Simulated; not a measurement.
# LaO6N3, PBE: a self-consistent calculation at fixed positions

Program: an electronic-structure code (development build), plane waves with its own PAW datasets. The cell is strained, with displaced atoms. It was generated, and needn't be a real material.

## Input

Lengths are in Å, energies in eV and positions fractional. Keys for the starting density, mixing and convergence are left out.

```yaml
crystal:
  lattice:
    - [5.505275, 3.128003, 1.510223]
    - [-5.48515, 3.179487, 1.316276]
    - [0.054649, -6.317103, 1.434844]
  atoms:
    - { symbol: La, position: [0.268424, 0.25935, 0.281472] }
    - { symbol: O, position: [0.550843, 0.146151, 0.143197] }
    - { symbol: O, position: [0.131434, 0.546919, 0.158984] }
    - { symbol: O, position: [0.162472, 0.146858, 0.545796] }
    - { symbol: O, position: [0.590155, 0.859076, 0.860196] }
    - { symbol: O, position: [0.852867, 0.621929, 0.883846] }
    - { symbol: O, position: [0.871969, 0.882976, 0.623567] }
    - { symbol: "N", position: [0.411133, 0.867287, 0.886656] }
    - { symbol: "N", position: [0.903498, 0.450329, 0.910896] }
    - { symbol: "N", position: [0.878369, 0.896991, 0.436541] }
kpoints:
  mp_grid: { grid: [5, 5, 5], shift: [0.0, 0.5, 0.5] }
magnetization:
  spin_polarized: false
scf:
  occupations: { method: fermi_dirac }
  lower_state_search: "off"
hamiltonian:
  pseudopotentials: { kind: paw }
  xc: pbe
basis:
  ecutwfc: 420
```

## Result

- Free energy: -10800.1174 eV per cell, -1080.0117 eV per atom (its zero depends on the PAW datasets)
- Energy extrapolated to zero smearing: -10800.1161 eV per cell
- Valence electrons: 62
- k-points at the start of the run: 63
- Spin: not polarised

Electrons near each atom are the smooth valence density's integral over a sphere (radii in Å: La 1.40, O 0.95, N 1.02). The spheres may overlap, only waves up to 11 Å⁻¹ are summed, and the values aren't ionic charges.

| Atom | Electrons |
|---|---|
| La 1 | 8.07 |
| O 2 | 5.97 |
| O 3 | 5.94 |
| O 4 | 5.76 |
| O 5 | 5.95 |
| O 6 | 5.81 |
| O 7 | 5.90 |
| N 8 | 5.98 |
| N 9 | 5.72 |
| N 10 | 5.54 |

Long-wave Fourier components of the smooth valence density, as its integral over the cell times exp(-iG·r), in electrons:

| h k l | d, Å | Re | Im |
|---|---|---|---|
| 0 1 -1 | 5.496 | 5.09 | 1.31 |
| 1 -1 0 | 5.492 | 5.25 | -0.47 |
| 1 0 -1 | 5.452 | 5.00 | 2.61 |
| 1 0 0 | 3.926 | 5.32 | 1.06 |
| 0 0 1 | 3.891 | 5.66 | 1.50 |
| 0 1 0 | 3.843 | 5.97 | 2.37 |
| 1 -1 1 | 3.230 | -21.3 | -0.15 |
| 1 -2 1 | 3.180 | -10.9 | 1.80 |
| 1 1 -1 | 3.160 | -19.6 | -2.42 |
| 1 1 -2 | 3.157 | -11.6 | 2.07 |
| 2 -1 -1 | 3.155 | -6.84 | -4.31 |
| 1 -1 -1 | 3.122 | -19.2 | -2.11 |
| 2 -1 0 | 2.791 | 11.4 | -3.82 |
| 0 1 -2 | 2.767 | 11.6 | 4.10 |

This state isn't known to be the ground state.
